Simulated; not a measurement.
# In4Ag2Hg3O7, r2SCAN: a self-consistent calculation at fixed positions

Program: an electronic-structure code (development build), plane waves with its own PAW datasets. The cell is a stack of two films. It was generated, and needn't be a real material.

## Input

Lengths are in Å, energies in eV and positions fractional. Keys for the starting density, mixing and convergence are left out.

```yaml
crystal:
  lattice:
    - [5.665856, 0.125612, 0.072051]
    - [2.001076, -4.991836, -0.021582]
    - [0.120893, 0.088662, 9.212632]
  atoms:
    - { symbol: In, position: [0.723671, 0.837903, 0.0699] }
    - { symbol: In, position: [0.188599, 0.97377, 0.331746] }
    - { symbol: In, position: [0.781794, 0.579329, 0.420172] }
    - { symbol: In, position: [0.320187, 0.485014, 0.189422] }
    - { symbol: Ag, position: [0.851568, 0.346334, 0.135191] }
    - { symbol: Ag, position: [0.687375, 0.130243, 0.397321] }
    - { symbol: Hg, position: [0.170437, 0.814837, 0.787668] }
    - { symbol: O, position: [0.530517, 0.142559, 0.556181] }
    - { symbol: O, position: [0.014797, 0.666571, 0.897221] }
    - { symbol: O, position: [0.848368, 0.949807, 0.66833] }
    - { symbol: O, position: [0.340502, 0.967292, 0.670052] }
    - { symbol: O, position: [0.507389, 0.672209, 0.907377] }
    - { symbol: O, position: [0.348099, 0.481437, 0.6653] }
    - { symbol: O, position: [0.997099, 0.146191, 0.893041] }
    - { symbol: Hg, position: [0.861842, 0.503576, 0.667913] }
    - { symbol: Hg, position: [0.497401, 0.141426, 0.880288] }
kpoints:
  mp_grid: { grid: [4, 4, 2], shift: [0.0, 0.5, 0.0] }
magnetization:
  spin_polarized: false
scf:
  occupations: { method: fermi_dirac, width: 0.1294 }
  lower_state_search: "off"
hamiltonian:
  pseudopotentials: { kind: paw }
  xc: r2scan
basis:
  ecutwfc: 500
```

## Result

- Free energy: -83090.4590 eV per cell, -5193.1537 eV per atom (its zero depends on the PAW datasets)
- Energy extrapolated to zero smearing: -83090.2785 eV per cell
- Valence electrons: 192
- k-points at the start of the run: 16
- Spin: not polarised

Electrons near each atom are the smooth valence density's integral over a sphere (radii in Å: In 1.40, Ag 1.40, Hg 1.40, O 0.95). The spheres may overlap, only waves up to 11 Å⁻¹ are summed, and the values aren't ionic charges.

| Atom | Electrons |
|---|---|
| In 1 | 11.56 |
| In 2 | 11.39 |
| In 3 | 11.61 |
| In 4 | 11.37 |
| Ag 5 | 18.09 |
| Ag 6 | 18.91 |
| Hg 7 | 20.19 |
| O 8 | 5.64 |
| O 9 | 5.90 |
| O 10 | 5.48 |
| O 11 | 5.66 |
| O 12 | 5.52 |
| O 13 | 5.47 |
| O 14 | 5.56 |
| Hg 15 | 18.53 |
| Hg 16 | 18.47 |

Long-wave Fourier components of the smooth valence density, as its integral over the cell times exp(-iG·r), in electrons:

| h k l | d, Å | Re | Im |
|---|---|---|---|
| 0 0 1 | 9.209 | 5.31 | 18.3 |
| 1 0 0 | 5.304 | 2.57 | 23.9 |
| 0 1 0 | 5.034 | 4.85 | -4.93 |
| 1 0 1 | 4.659 | 17.1 | -8.26 |
| 0 0 2 | 4.605 | -19.0 | 9.36 |
| 1 0 -1 | 4.536 | -17.9 | -11.7 |
| 1 1 0 | 4.533 | 2.52 | 3.33 |
| 0 1 -1 | 4.452 | 18.2 | -2.34 |
| 0 1 1 | 4.384 | -19.9 | 10.6 |
| 1 1 1 | 4.083 | -6.29 | -4.97 |
| 1 1 -1 | 4.051 | 5.23 | 6.87 |
| 1 0 2 | 3.531 | -3.07 | 15.5 |
| 0 1 -2 | 3.429 | 6.66 | -44.4 |
| 1 0 -2 | 3.425 | -26.0 | 42.8 |

This state isn't known to be the ground state.
